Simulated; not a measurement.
# Pd4Th4, r2SCAN: a self-consistent calculation at fixed positions

Program: an electronic-structure code (development build), plane waves with its own PAW datasets. The cell matches entry 2310257 of the Crystallography Open Database, at 1.018 times its volume per atom.

## Input

Lengths are in Å, energies in eV and positions fractional. Keys for the starting density, mixing and convergence are left out.

```yaml
crystal:
  lattice:
    - [7.29272, 0.0, 0.0]
    - [0.0, 4.598569, 0.0]
    - [0.0, 0.0, 5.891319]
  atoms:
    - { symbol: Pd, position: [0.03, 0.25, 0.63] }
    - { symbol: Pd, position: [0.47, 0.75, 0.13] }
    - { symbol: Pd, position: [0.53, 0.25, 0.87] }
    - { symbol: Pd, position: [0.97, 0.75, 0.37] }
    - { symbol: Th, position: [0.18, 0.25, 0.124] }
    - { symbol: Th, position: [0.32, 0.75, 0.624] }
    - { symbol: Th, position: [0.68, 0.25, 0.376] }
    - { symbol: Th, position: [0.82, 0.75, 0.876] }
kpoints:
  mp_grid: { grid: [3, 4, 3], shift: [0.0, 0.5, 0.0] }
magnetization:
  spin_polarized: false
scf:
  occupations: { method: fermi_dirac }
  lower_state_search: "off"
hamiltonian:
  pseudopotentials: { kind: paw }
  xc: r2scan
basis:
  ecutwfc: 500
```

## Result

- Free energy: -80927.2132 eV per cell, -10115.9016 eV per atom (its zero depends on the PAW datasets)
- Energy extrapolated to zero smearing: -80927.0980 eV per cell
- Valence electrons: 120
- k-points at the start of the run: 8
- Spin: not polarised

Electrons near each atom are the smooth valence density's integral over a sphere (radii in Å: Pd 1.40, Th 1.40). The spheres may overlap, only waves up to 11 Å⁻¹ are summed, and the values aren't ionic charges.

| Atom | Electrons |
|---|---|
| Pd 1 | 17.47 |
| Pd 2 | 17.47 |
| Pd 3 | 17.47 |
| Pd 4 | 17.47 |
| Th 5 | 8.49 |
| Th 6 | 8.49 |
| Th 7 | 8.49 |
| Th 8 | 8.49 |

Long-wave Fourier components of the smooth valence density, as the integral over the cell of the density times exp(-iG·r), in electrons:

| h k l | d, Å | Re | Im |
|---|---|---|---|
| 1 0 1 | 4.583 | -31.4 | 0.00 |
| 1 0 -1 | 4.583 | -31.4 | 0.00 |
| 2 0 0 | 3.646 | 36.2 | 0.00 |
| 0 1 1 | 3.625 | 24.1 | 0.00 |
| 0 1 -1 | 3.625 | -24.1 | 0.00 |
| 1 1 1 | 3.246 | -4.87 | 0.00 |
| 1 1 -1 | 3.246 | -4.87 | 0.00 |
| 1 -1 1 | 3.246 | 4.87 | 0.00 |
| 1 -1 -1 | 3.246 | 4.87 | 0.00 |
| 2 0 1 | 3.100 | 4.21 | 0.00 |
| 2 0 -1 | 3.100 | -4.21 | 0.00 |
| 0 0 2 | 2.946 | -2.88 | 0.00 |
| 2 1 0 | 2.857 | -26.8 | 0.00 |
| 2 -1 0 | 2.857 | 26.8 | 0.00 |

This state isn't known to be the ground state.
